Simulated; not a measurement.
# RuTi, PBE0: a self-consistent calculation at fixed positions

Program: an electronic-structure code (development build), plane waves with its own PAW datasets. The cell is a known structure type with other elements put in, then strained and with its atoms displaced. It was generated, and needn't be a real material.

## Input

Lengths are in Å, energies in eV and positions fractional. Keys for the starting density, mixing and convergence are left out.

```yaml
crystal:
  lattice:
    - [2.9824, -0.000297, 0.001599]
    - [-0.000297, 2.984162, 0.000314]
    - [0.001793, 0.000352, 3.346844]
  atoms:
    - { symbol: Ru, position: [0.002201, 0.046019, 0.928065], spin: 2.0 }
    - { symbol: Ti, position: [0.498673, 0.518021, 0.472753], spin: -1.0 }
kpoints:
  mp_grid: { grid: [4, 4, 3], shift: [0, 0, 0] }
magnetization:
  spin_polarized: true
scf:
  occupations: { method: fermi_dirac }
hamiltonian:
  pseudopotentials: { kind: paw }
  xc: pbe0
basis:
  ecutwfc: 420
```

## Result

The hybrid ran on the mesh above. Its free energy and density were then corrected to a 6×6×5 mesh, by adding the change that a PBE run showed between the two meshes.

- Free energy: -8380.7425 eV per cell, -4190.3713 eV per atom (its zero depends on the PAW datasets)
- Valence electrons: 28
- k-points at the start of the run: 26
- Spin: collinear
- Total spin moment of the cell: about -0.1 μB

Electrons near each atom are the smooth valence density's integral over a sphere (radii in Å: Ru 1.40, Ti 1.40). The spheres may overlap, only waves up to 11 Å⁻¹ are summed, and the values aren't ionic charges. The spin moments are the program's own, from other spheres that don't overlap.

| Atom | Electrons | Spin moment, μB |
|---|---|---|
| Ru 1 | 15.33 | 0.04 |
| Ti 2 | 11.09 | -0.09 |

Long-wave Fourier components of the smooth valence density, as its integral over the cell times exp(-iG·r), in electrons:

| h k l | d, Å | Re | Im |
|---|---|---|---|
| 0 0 1 | 3.347 | 1.84 | 3.35 |
| 0 1 0 | 2.984 | 2.05 | -1.94 |
| 1 0 0 | 2.982 | 2.43 | -0.20 |
| 1 0 1 | 2.228 | 11.4 | 3.84 |
| 0 1 1 | 2.228 | 12.0 | 1.42 |
| 0 1 -1 | 2.227 | 10.1 | -6.07 |
| 1 0 -1 | 2.225 | 11.3 | -3.91 |
| 1 -1 0 | 2.110 | 11.0 | 2.31 |
| 1 1 0 | 2.109 | 11.0 | -2.39 |
| 1 -1 1 | 1.785 | -0.42 | 1.89 |
| 1 1 1 | 1.785 | 0.53 | 0.41 |
| 1 -1 -1 | 1.784 | 0.50 | -0.60 |
| 1 1 -1 | 1.784 | -0.53 | -2.04 |
| 0 0 2 | 1.673 | 5.90 | 4.36 |

This state isn't known to be the ground state.
